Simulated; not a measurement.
# Dy2In4Ag2, r2SCAN: a self-consistent calculation at fixed positions

Program: an electronic-structure code (development build), plane waves with its own PAW datasets. The cell is a known structure type with other elements put in, at an estimated volume. It was generated, and needn't be a real material.

## Input

Lengths are in Å, energies in eV and positions fractional. Keys for the starting density, mixing and convergence are left out.

```yaml
crystal:
  lattice:
    - [4.175294, 0.0, 0.0]
    - [0.0, 4.175294, 0.0]
    - [0.0, 0.0, 10.233171]
  atoms:
    - { symbol: Dy, position: [0.25, 0.25, 0.2651] }
    - { symbol: Dy, position: [0.75, 0.75, 0.7349] }
    - { symbol: In, position: [0.25, 0.25, 0.8148] }
    - { symbol: In, position: [0.75, 0.75, 0.1852] }
    - { symbol: Ag, position: [0.75, 0.25, 0.0] }
    - { symbol: Ag, position: [0.25, 0.75, 0.0] }
    - { symbol: In, position: [0.75, 0.25, 0.5] }
    - { symbol: In, position: [0.25, 0.75, 0.5] }
kpoints:
  mp_grid: { grid: [4, 4, 2], shift: [0.5, 0.5, 0.0] }
magnetization:
  spin_polarized: false
scf:
  occupations: { method: fermi_dirac, width: 0.0134 }
  lower_state_search: standard
hamiltonian:
  pseudopotentials: { kind: paw }
  xc: r2scan
basis:
  ecutwfc: 500
```

## Result

- Free energy: -58883.3143 eV per cell, -7360.4143 eV per atom (its zero depends on the PAW datasets)
- Energy extrapolated to zero smearing: -58883.3003 eV per cell
- Valence electrons: 130
- k-points at the start of the run: 16 (the crystal's symmetry wasn't imposed)
- Spin: not polarised

Electrons near each atom are the smooth valence density's integral over a sphere (radii in Å: Dy 1.40, In 1.40, Ag 1.40). The spheres may overlap, only waves up to 11 Å⁻¹ are summed, and the values aren't ionic charges.

| Atom | Electrons |
|---|---|
| Dy 1 | 17.87 |
| Dy 2 | 17.87 |
| In 3 | 11.64 |
| In 4 | 11.64 |
| Ag 5 | 18.17 |
| Ag 6 | 18.18 |
| In 7 | 11.59 |
| In 8 | 11.59 |

Long-wave Fourier components of the smooth valence density, as its integral over the cell times exp(-iG·r), in electrons:

| h k l | d, Å | Re | Im |
|---|---|---|---|
| 0 0 1 | 10.233 | 18.0 | 0.00 |
| 0 0 2 | 5.117 | 6.69 | 0.00 |
| 0 1 1 | 3.866 | -12.4 | -0.01 |
| 0 1 -1 | 3.866 | 12.4 | -0.01 |
| 1 0 1 | 3.866 | -12.4 | 0.01 |
| 1 0 -1 | 3.866 | 12.4 | 0.01 |
| 0 0 3 | 3.411 | 2.61 | 0.00 |
| 0 1 2 | 3.235 | 16.7 | 0.01 |
| 0 1 -2 | 3.235 | -16.7 | 0.01 |
| 1 0 2 | 3.235 | 16.7 | -0.01 |
| 1 0 -2 | 3.235 | -16.7 | -0.01 |
| 1 1 0 | 2.952 | 0.22 | 0.00 |
| 1 -1 0 | 2.952 | -0.22 | 0.00 |
| 1 1 1 | 2.837 | 6.57 | 0.00 |

This state isn't known to be the ground state.
